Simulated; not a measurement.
# B3SiSc2, r2SCAN: a self-consistent calculation at fixed positions

Program: an electronic-structure code (development build), plane waves with its own PAW datasets. The cell is a crystal's, with a point defect. It was generated, and needn't be a real material.

## Input

Lengths are in Å, energies in eV and positions fractional. Keys for the starting density, mixing and convergence are left out.

```yaml
crystal:
  lattice:
    - [3.108662, 0.022686, -3.66538]
    - [-1.539025, 2.665645, -0.00368]
    - [3.12183, 0.020263, 3.676542]
  atoms:
    - { symbol: B, position: [0.4036, 0.589821, 0.87176] }
    - { symbol: B, position: [0.947851, 0.659284, 0.423036] }
    - { symbol: Si, position: [0.043378, 0.365837, 0.592267] }
    - { symbol: B, position: [0.655087, 0.415778, 0.091351] }
    - { symbol: Sc, position: [0.043817, 0.981816, 0.993426] }
    - { symbol: Sc, position: [0.482949, 0.055189, 0.488041] }
kpoints:
  mp_grid: { grid: [4, 7, 4], shift: [0.0, 0.0, 0.0] }
magnetization:
  spin_polarized: false
scf:
  occupations: { method: tetrahedron }
  lower_state_search: "off"
hamiltonian:
  pseudopotentials: { kind: paw }
  xc: r2scan
basis:
  ecutwfc: 500
```

## Result

- Free energy: -5388.1270 eV per cell, -898.0212 eV per atom (its zero depends on the PAW datasets)
- Valence electrons: 35
- k-points at the start of the run: 58
- Spin: not polarised

Electrons near each atom are the smooth valence density's integral over a sphere (radii in Å: B 1.15, Si 1.40, Sc 1.40). The spheres may overlap, only waves up to 11 Å⁻¹ are summed, and the values aren't ionic charges.

| Atom | Electrons |
|---|---|
| B 1 | 3.30 |
| B 2 | 3.87 |
| Si 3 | 5.43 |
| B 4 | 3.01 |
| Sc 5 | 10.22 |
| Sc 6 | 10.08 |

Long-wave Fourier components of the smooth valence density, as its integral over the cell times exp(-iG·r), in electrons:

| h k l | d, Å | Re | Im |
|---|---|---|---|
| 0 0 1 | 4.365 | -0.55 | 0.42 |
| 1 0 0 | 4.353 | 1.05 | -2.56 |
| 1 0 -1 | 3.671 | 7.47 | -1.25 |
| 0 1 -1 | 2.841 | -0.03 | 2.70 |
| 1 -1 0 | 2.836 | -0.05 | -5.52 |
| 1 0 1 | 2.709 | 9.67 | -0.62 |
| 1 -1 1 | 2.676 | 8.94 | 1.51 |
| 0 1 0 | 2.676 | 7.70 | -0.77 |
| 1 0 -2 | 2.233 | -0.43 | -1.28 |
| 2 0 -1 | 2.228 | -1.07 | -3.75 |
| 0 0 2 | 2.182 | 9.87 | 1.60 |
| 2 0 0 | 2.177 | 9.16 | -0.97 |
| 0 1 -2 | 2.166 | 9.32 | -1.49 |
| 1 1 -1 | 2.163 | 10.4 | -3.25 |

This state isn't known to be the ground state.
